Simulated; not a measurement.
# Na10O5, BLYP: a self-consistent calculation at fixed positions

Program: an electronic-structure code (development build), plane waves with its own PAW datasets. The cell is a slab in vacuum. It was generated, and needn't be a real material.

## Input

Lengths are in Å, energies in eV and positions fractional. Keys for the starting density, mixing and convergence are left out.

```yaml
crystal:
  lattice:
    - [3.851601, 0.0, 0.0]
    - [-1.991423, -3.413048, 0.0]
    - [0.0, 0.0, 26.774323]
  atoms:
    - { symbol: Na, position: [0.48831, 0.536602, 0.088929] }
    - { symbol: Na, position: [0.148834, 0.880212, 0.208264] }
    - { symbol: Na, position: [0.803605, 0.247595, 0.326907] }
    - { symbol: Na, position: [0.46366, 0.616882, 0.443288] }
    - { symbol: Na, position: [0.131471, 0.97673, 0.562792] }
    - { symbol: Na, position: [0.164535, 0.818325, 0.029818] }
    - { symbol: Na, position: [0.831634, 0.211187, 0.14591] }
    - { symbol: Na, position: [0.4635, 0.561157, 0.268883] }
    - { symbol: Na, position: [0.13159, 0.924278, 0.3875] }
    - { symbol: Na, position: [0.778172, 0.283989, 0.503746] }
    - { symbol: O, position: [0.837318, 0.181421, 0.059975] }
    - { symbol: O, position: [0.495164, 0.542243, 0.178754] }
    - { symbol: O, position: [0.142417, 0.911901, 0.296916] }
    - { symbol: O, position: [0.808962, 0.258311, 0.414951] }
    - { symbol: O, position: [0.447496, 0.619961, 0.533644] }
kpoints:
  mp_grid: { grid: [5, 5, 1], shift: [0.0, 0.0, 0.0] }
magnetization:
  spin_polarized: false
scf:
  occupations: { method: fermi_dirac }
  lower_state_search: "off"
hamiltonian:
  pseudopotentials: { kind: paw }
  xc: blyp
basis:
  ecutwfc: 420
```

## Result

- Free energy: -17747.9102 eV per cell, -1183.1940 eV per atom (its zero depends on the PAW datasets)
- Energy extrapolated to zero smearing: -17747.9100 eV per cell
- Valence electrons: 120
- k-points at the start of the run: 13
- Spin: not polarised

Electrons near each atom are the smooth valence density's integral over a sphere (radii in Å: Na 1.40, O 0.95). The spheres may overlap, only waves up to 11 Å⁻¹ are summed, and the values aren't ionic charges.

| Atom | Electrons |
|---|---|
| Na 1 | 8.50 |
| Na 2 | 8.49 |
| Na 3 | 8.50 |
| Na 4 | 8.51 |
| Na 5 | 8.37 |
| Na 6 | 8.37 |
| Na 7 | 8.50 |
| Na 8 | 8.49 |
| Na 9 | 8.50 |
| Na 10 | 8.49 |
| O 11 | 5.58 |
| O 12 | 5.60 |
| O 13 | 5.61 |
| O 14 | 5.62 |
| O 15 | 5.57 |

Long-wave Fourier components of the smooth valence density, as its integral over the cell times exp(-iG·r), in electrons:

| h k l | d, Å | Re | Im |
|---|---|---|---|
| 0 0 1 | 26.774 | -18.1 | -59.4 |
| 0 0 2 | 13.387 | 15.6 | -9.63 |
| 0 0 3 | 8.925 | -10.9 | -10.2 |
| 0 0 4 | 6.694 | 6.01 | -15.8 |
| 0 0 5 | 5.355 | -2.25 | -0.44 |
| 0 0 6 | 4.462 | -3.91 | -14.6 |
| 0 0 7 | 3.825 | 8.18 | -2.63 |
| 0 1 0 | 3.413 | 0.52 | 1.39 |
| 0 1 1 | 3.386 | -2.25 | 5.53 |
| 0 1 -1 | 3.386 | -2.05 | 0.79 |
| 1 -1 0 | 3.382 | -1.05 | 0.36 |
| 1 -1 1 | 3.355 | 1.19 | 1.19 |
| 1 -1 -1 | 3.355 | -0.85 | 1.31 |
| 0 0 8 | 3.347 | -19.4 | -20.5 |

This state isn't known to be the ground state.
